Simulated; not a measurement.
# Cu2Ce2Te6Y2, a composed functional: a self-consistent calculation at fixed positions

Program: an electronic-structure code (development build), plane waves with its own PAW datasets. The cell is disordered. It was generated, and needn't be a real material.

## Input

Lengths are in Å, energies in eV and positions fractional. Keys for the starting density, mixing and convergence are left out.

```yaml
crystal:
  lattice:
    - [6.933147, -0.195771, -1.385956]
    - [0.194991, 6.798748, 0.027458]
    - [1.246786, -0.245589, 7.539227]
  atoms:
    - { symbol: Cu, position: [0.593969, 0.616703, 0.358357] }
    - { symbol: Cu, position: [0.98981, 0.130169, 0.628377] }
    - { symbol: Ce, position: [0.594094, 0.944979, 0.973731] }
    - { symbol: Ce, position: [0.514615, 0.082239, 0.509479] }
    - { symbol: Te, position: [0.330826, 0.675378, 0.661979] }
    - { symbol: Te, position: [0.037518, 0.829901, 0.882279] }
    - { symbol: Te, position: [0.249527, 0.770543, 0.207576] }
    - { symbol: Te, position: [0.963428, 0.744588, 0.474423] }
    - { symbol: "Y", position: [0.19594, 0.311914, 0.972152] }
    - { symbol: "Y", position: [0.740103, 0.490939, 0.756998] }
    - { symbol: Te, position: [0.882853, 0.161643, 0.26569] }
    - { symbol: Te, position: [0.193778, 0.407244, 0.387439] }
kpoints:
  mp_grid: { grid: [3, 3, 3], shift: [0.5, 0.0, 0.0] }
magnetization:
  spin_polarized: false
scf:
  occupations: { method: fermi_dirac }
  lower_state_search: "off"
hamiltonian:
  pseudopotentials: { kind: paw }
  xc: { exchange: rpbe, correlation: pbe }
basis:
  ecutwfc: 420
```

## Result

- Free energy: -76075.0993 eV per cell, -6339.5916 eV per atom (its zero depends on the PAW datasets)
- Energy extrapolated to zero smearing: -76074.6812 eV per cell
- Valence electrons: 180
- k-points at the start of the run: 14
- Spin: not polarised

Electrons near each atom are the smooth valence density's integral over a sphere (radii in Å: Cu 1.40, Ce 1.40, Te 1.40, Y 1.40). The spheres may overlap, only waves up to 11 Å⁻¹ are summed, and the values aren't ionic charges.

| Atom | Electrons |
|---|---|
| Cu 1 | 18.15 |
| Cu 2 | 18.27 |
| Ce 3 | 9.28 |
| Ce 4 | 9.25 |
| Te 5 | 14.18 |
| Te 6 | 14.11 |
| Te 7 | 14.16 |
| Te 8 | 14.13 |
| Y 9 | 8.69 |
| Y 10 | 8.75 |
| Te 11 | 14.11 |
| Te 12 | 14.20 |

Long-wave Fourier components of the smooth valence density, as its integral over the cell times exp(-iG·r), in electrons:

| h k l | d, Å | Re | Im |
|---|---|---|---|
| 0 0 1 | 7.639 | -34.2 | -5.66 |
| 1 0 0 | 7.069 | 24.0 | -12.5 |
| 0 1 0 | 6.800 | 1.24 | 21.8 |
| 1 0 -1 | 5.275 | -2.47 | -14.7 |
| 0 1 -1 | 5.139 | 12.4 | -9.09 |
| 1 0 1 | 5.106 | -3.49 | 6.02 |
| 0 1 1 | 5.021 | 14.1 | 9.75 |
| 1 -1 0 | 4.903 | 8.18 | 25.2 |
| 1 1 0 | 4.898 | 28.0 | -5.38 |
| 1 1 -1 | 4.199 | -5.05 | 2.51 |
| 1 -1 -1 | 4.137 | -24.5 | -12.5 |
| 1 -1 1 | 4.116 | 1.58 | -7.42 |
| 1 1 1 | 4.051 | -8.26 | 8.76 |
| 0 0 2 | 3.820 | -4.71 | 15.9 |

This state isn't known to be the ground state.
